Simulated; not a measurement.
# Li8Br4Cl4, PBE: a self-consistent calculation at fixed positions

Program: an electronic-structure code (development build), plane waves with its own PAW datasets. The cell is a known structure type with other elements put in, at an estimated volume. It was generated, and needn't be a real material.

## Input

Lengths are in Å, energies in eV and positions fractional. Keys for the starting density, mixing and convergence are left out.

```yaml
crystal:
  lattice:
    - [6.723027, 0.0, 0.0]
    - [0.0, 7.82751, 0.0]
    - [0.0, -1.0e-05, 7.213489]
  atoms:
    - { symbol: Li, position: [0.37857, 0.35009, 0.04479] }
    - { symbol: Li, position: [0.18766, 0.10327, 0.60473] }
    - { symbol: Li, position: [0.12143, 0.64992, 0.5448] }
    - { symbol: Li, position: [0.31234, 0.89673, 0.10473] }
    - { symbol: Li, position: [0.87857, 0.14992, 0.95521] }
    - { symbol: Li, position: [0.68766, 0.39673, 0.39527] }
    - { symbol: Li, position: [0.62143, 0.85008, 0.45521] }
    - { symbol: Li, position: [0.81234, 0.60327, 0.89527] }
    - { symbol: Br, position: [0.21346, 0.62605, 0.90368] }
    - { symbol: Br, position: [0.28654, 0.37395, 0.40368] }
    - { symbol: Br, position: [0.71346, 0.87395, 0.09632] }
    - { symbol: Br, position: [0.78654, 0.12605, 0.59632] }
    - { symbol: Cl, position: [0.21708, 0.12225, 0.92598] }
    - { symbol: Cl, position: [0.28292, 0.87775, 0.42598] }
    - { symbol: Cl, position: [0.71708, 0.37775, 0.07402] }
    - { symbol: Cl, position: [0.78292, 0.62225, 0.57403] }
kpoints:
  mp_grid: { grid: [3, 3, 3], shift: [0.0, 0.0, 0.5] }
magnetization:
  spin_polarized: false
scf:
  occupations: { method: gaussian, width: 0.016 }
  lower_state_search: "off"
hamiltonian:
  pseudopotentials: { kind: paw }
  xc: pbe
basis:
  ecutwfc: 420
```

## Result

- Free energy: -17115.0311 eV per cell, -1069.6894 eV per atom (its zero depends on the PAW datasets)
- Energy extrapolated to zero smearing: -17115.0311 eV per cell
- Valence electrons: 80
- k-points at the start of the run: 8
- Spin: not polarised

Electrons near each atom are the smooth valence density's integral over a sphere (radii in Å: Li 1.40, Br 1.40, Cl 1.28). The spheres may overlap, only waves up to 11 Å⁻¹ are summed, and the values aren't ionic charges.

| Atom | Electrons |
|---|---|
| Li 1 | 2.85 |
| Li 2 | 2.78 |
| Li 3 | 2.85 |
| Li 4 | 2.78 |
| Li 5 | 2.85 |
| Li 6 | 2.78 |
| Li 7 | 2.85 |
| Li 8 | 2.78 |
| Br 9 | 6.12 |
| Br 10 | 6.12 |
| Br 11 | 6.12 |
| Br 12 | 6.12 |
| Cl 13 | 6.30 |
| Cl 14 | 6.30 |
| Cl 15 | 6.30 |
| Cl 16 | 6.30 |

Long-wave Fourier components of the smooth valence density, as its integral over the cell times exp(-iG·r), in electrons:

| h k l | d, Å | Re | Im |
|---|---|---|---|
| 0 1 1 | 5.304 | 0.00 | -4.31 |
| 0 1 -1 | 5.304 | 0.00 | -4.31 |
| 1 1 0 | 5.100 | 0.00 | -4.32 |
| 1 -1 0 | 5.100 | 0.00 | -4.32 |
| 1 0 1 | 4.918 | 0.00 | 8.62 |
| 1 0 -1 | 4.918 | 0.00 | -8.62 |
| 1 1 1 | 4.164 | 1.63 | -0.48 |
| 1 1 -1 | 4.164 | 1.63 | 0.48 |
| 1 -1 1 | 4.164 | 1.63 | 0.48 |
| 1 -1 -1 | 4.164 | 1.63 | -0.48 |
| 0 2 0 | 3.914 | 0.12 | 0.00 |
| 0 0 2 | 3.607 | 24.8 | 0.00 |
| 0 2 1 | 3.440 | 22.5 | 0.00 |
| 0 2 -1 | 3.440 | -22.5 | 0.00 |

This state isn't known to be the ground state.
